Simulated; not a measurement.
# CdCrF6, a composed functional: a self-consistent calculation at fixed positions

Program: an electronic-structure code (development build), plane waves with its own PAW datasets. The cell is strained, with displaced atoms. It was generated, and needn't be a real material.

## Input

Lengths are in Å, energies in eV and positions fractional. Keys for the starting density, mixing and convergence are left out.

```yaml
crystal:
  lattice:
    - [2.384635, 4.484693, 0.030771]
    - [-2.561658, 4.586897, -0.020148]
    - [0.105485, -3.018265, 4.671651]
  atoms:
    - { symbol: Cd, position: [0.475541, 0.471872, 0.480232] }
    - { symbol: Cr, position: [0.994353, 0.020055, 0.980787] }
    - { symbol: F, position: [0.194932, 0.646487, 0.76269] }
    - { symbol: F, position: [0.933784, 0.209747, 0.77777] }
    - { symbol: F, position: [0.630626, 0.938283, 0.79878] }
    - { symbol: F, position: [0.772894, 0.36337, 0.219085] }
    - { symbol: F, position: [0.088254, 0.739833, 0.238115] }
    - { symbol: F, position: [0.396797, 0.127966, 0.246582] }
kpoints:
  mp_grid: { grid: [5, 4, 4], shift: [0.5, 0.5, 0.5] }
magnetization:
  spin_polarized: false
scf:
  occupations: { method: fermi_dirac }
  lower_state_search: "off"
hamiltonian:
  pseudopotentials: { kind: paw }
  xc: { exchange: rpbe, correlation: lda }
basis:
  ecutwfc: 420
```

## Result

- Free energy: -16642.4644 eV per cell, -2080.3080 eV per atom (its zero depends on the PAW datasets)
- Energy extrapolated to zero smearing: -16642.2870 eV per cell
- Valence electrons: 76
- k-points at the start of the run: 40
- Spin: not polarised

Electrons near each atom are the smooth valence density's integral over a sphere (radii in Å: Cd 1.40, Cr 1.40, F 0.96). The spheres may overlap, only waves up to 11 Å⁻¹ are summed, and the values aren't ionic charges.

| Atom | Electrons |
|---|---|
| Cd 1 | 19.30 |
| Cr 2 | 15.33 |
| F 3 | 6.79 |
| F 4 | 6.79 |
| F 5 | 6.71 |
| F 6 | 6.76 |
| F 7 | 6.74 |
| F 8 | 6.87 |

Long-wave Fourier components of the smooth valence density, as its integral over the cell times exp(-iG·r), in electrons:

| h k l | d, Å | Re | Im |
|---|---|---|---|
| 0 0 1 | 4.675 | 0.20 | -1.13 |
| 1 1 -1 | 4.309 | -3.90 | -6.64 |
| 0 1 0 | 4.191 | -1.47 | -5.74 |
| 1 0 0 | 4.105 | -0.12 | -1.73 |
| 1 1 0 | 3.812 | 27.0 | 8.71 |
| 0 1 -1 | 3.764 | 30.0 | -5.42 |
| 1 0 -1 | 3.615 | 27.2 | -0.60 |
| 1 1 -2 | 2.769 | 19.9 | -3.25 |
| 1 0 1 | 2.735 | 19.2 | 8.71 |
| 0 1 1 | 2.723 | 18.0 | 6.03 |
| 1 2 -1 | 2.626 | 5.10 | 1.69 |
| 2 1 -1 | 2.533 | 6.74 | 3.81 |
| 1 -1 0 | 2.471 | 4.96 | 0.37 |
| 1 1 1 | 2.388 | -3.19 | -3.97 |

This state isn't known to be the ground state.
